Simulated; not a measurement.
# CsBr3Sn, r2SCAN: a self-consistent calculation at fixed positions

Program: an electronic-structure code (development build), plane waves with its own PAW datasets. The cell is a known structure type with other elements put in, at an estimated volume. It was generated, and needn't be a real material.

## Input

Lengths are in Å, energies in eV and positions fractional. Keys for the starting density, mixing and convergence are left out.

```yaml
crystal:
  lattice:
    - [5.761258, 0.0, 0.0]
    - [0.0, 5.761258, 0.0]
    - [0.0, 0.0, 5.761258]
  atoms:
    - { symbol: Cs, position: [0.0, 0.0, 0.0] }
    - { symbol: Br, position: [0.0, 0.5, 0.5] }
    - { symbol: Br, position: [0.5, 0.0, 0.5] }
    - { symbol: Br, position: [0.5, 0.5, 0.0] }
    - { symbol: Sn, position: [0.5, 0.5, 0.5] }
kpoints:
  mp_grid: { grid: [3, 3, 3], shift: [0.0, 0.0, 0.0] }
magnetization:
  spin_polarized: false
scf:
  occupations: { method: methfessel_paxton, width: 0.1292 }
  lower_state_search: "off"
hamiltonian:
  pseudopotentials: { kind: paw }
  xc: r2scan
basis:
  ecutwfc: 500
```

## Result

- Free energy: -20110.0812 eV per cell, -4022.0162 eV per atom (its zero depends on the PAW datasets)
- Energy extrapolated to zero smearing: -20110.0812 eV per cell
- Valence electrons: 44
- k-points at the start of the run: 4
- Spin: not polarised

Electrons near each atom are the smooth valence density's integral over a sphere (radii in Å: Cs 1.40, Br 1.40, Sn 1.40). The spheres may overlap, only waves up to 11 Å⁻¹ are summed, and the values aren't ionic charges.

| Atom | Electrons |
|---|---|
| Cs 1 | 6.66 |
| Br 2 | 6.10 |
| Br 3 | 6.10 |
| Br 4 | 6.10 |
| Sn 5 | 12.02 |

Long-wave Fourier components of the smooth valence density, as its integral over the cell times exp(-iG·r), in electrons:

| h k l | d, Å | Re | Im |
|---|---|---|---|
| 0 0 1 | 5.761 | -10.8 | 0.00 |
| 0 1 0 | 5.761 | -10.8 | 0.00 |
| 1 0 0 | 5.761 | -10.8 | 0.00 |
| 0 1 1 | 4.074 | 10.3 | 0.00 |
| 0 1 -1 | 4.074 | 10.3 | 0.00 |
| 1 0 1 | 4.074 | 10.3 | 0.00 |
| 1 0 -1 | 4.074 | 10.3 | 0.00 |
| 1 1 0 | 4.074 | 10.3 | 0.00 |
| 1 -1 0 | 4.074 | 10.3 | 0.00 |
| 1 1 1 | 3.326 | 5.11 | 0.00 |
| 1 1 -1 | 3.326 | 5.11 | 0.00 |
| 1 -1 1 | 3.326 | 5.11 | 0.00 |
| 1 -1 -1 | 3.326 | 5.11 | 0.00 |
| 0 0 2 | 2.881 | 18.5 | 0.00 |

This state isn't known to be the ground state.
